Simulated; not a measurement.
# CoCr, revPBE with spin-orbit coupling: a self-consistent calculation at fixed positions

Program: an electronic-structure code (development build), plane waves with its own PAW datasets. The cell is a known structure type with other elements put in, at an estimated volume. It was generated, and needn't be a real material.

## Input

Lengths are in Å, energies in eV and positions fractional. Keys for the starting density, mixing and convergence are left out.

```yaml
crystal:
  lattice:
    - [2.87019083, 0.0, 0.0]
    - [0.0, 2.87019083, 0.0]
    - [0.0, 0.0, 2.87019083]
  atoms:
    - { symbol: Co, position: [0.0, 0.0, 0.0], spin: 1.73, spin_axis: [0.0, 0.0, 1.0] }
    - { symbol: Cr, position: [0.5, 0.5, 0.5], spin: 1.73, spin_axis: [0.86603, 0.0, 0.5] }
kpoints:
  mp_grid: { grid: [6, 6, 6], shift: [0.5, 0.5, 0.5] }
magnetization:
  noncollinear: true
  spin_orbit: true
scf:
  occupations: { method: fermi_dirac }
hamiltonian:
  pseudopotentials: { kind: paw_fr }
  xc: revpbe
basis:
  ecutwfc: 420
```

## Result

The moments were held by a constraint that the input above leaves out: spin_locking {"lock_directions": true}.

- Free energy: -8510.6236 eV per cell, -4255.3118 eV per atom (its zero depends on the PAW datasets)
- Energy extrapolated to zero smearing: -8510.5895 eV per cell
- Valence electrons: 31
- k-points at the start of the run: 54
- Spin: spinor wavefunctions
- Total spin moment of the cell: about (1.6, 0.0, 2.2) μB

Electrons near each atom are the smooth valence density's integral over a sphere (radii in Å: Co 1.39, Cr 1.40). The spheres may overlap, only waves up to 11 Å⁻¹ are summed, and the values aren't ionic charges. The spin moments are the program's own, under a smooth weight round each atom that overlaps its neighbours', so an atom can show some of a neighbour's spin and they needn't add up to the total.

| Atom | Electrons | Spin moment (x, y, z), μB |
|---|---|---|
| Co 1 | 16.95 | 0.07, 0.00, 1.28 |
| Cr 2 | 13.61 | 1.41, 0.00, 0.83 |

Long-wave Fourier components of the smooth valence density, as the integral over the cell of the density times exp(-iG·r), in electrons:

| h k l | d, Å | Re | Im |
|---|---|---|---|
| 0 0 1 | 2.870 | 3.20 | 0.00 |
| 0 1 0 | 2.870 | 3.20 | 0.00 |
| 1 0 0 | 2.870 | 3.20 | 0.00 |
| 0 1 1 | 2.030 | 16.3 | 0.00 |
| 0 1 -1 | 2.030 | 16.3 | 0.00 |
| 1 0 1 | 2.030 | 16.3 | 0.00 |
| 1 0 -1 | 2.030 | 16.3 | 0.00 |
| 1 1 0 | 2.030 | 16.3 | 0.00 |
| 1 -1 0 | 2.030 | 16.3 | 0.00 |
| 1 1 1 | 1.657 | 2.71 | 0.00 |
| 1 1 -1 | 1.657 | 2.71 | 0.00 |
| 1 -1 1 | 1.657 | 2.71 | 0.00 |
| 1 -1 -1 | 1.657 | 2.71 | 0.00 |
| 0 0 2 | 1.435 | 10.8 | 0.00 |
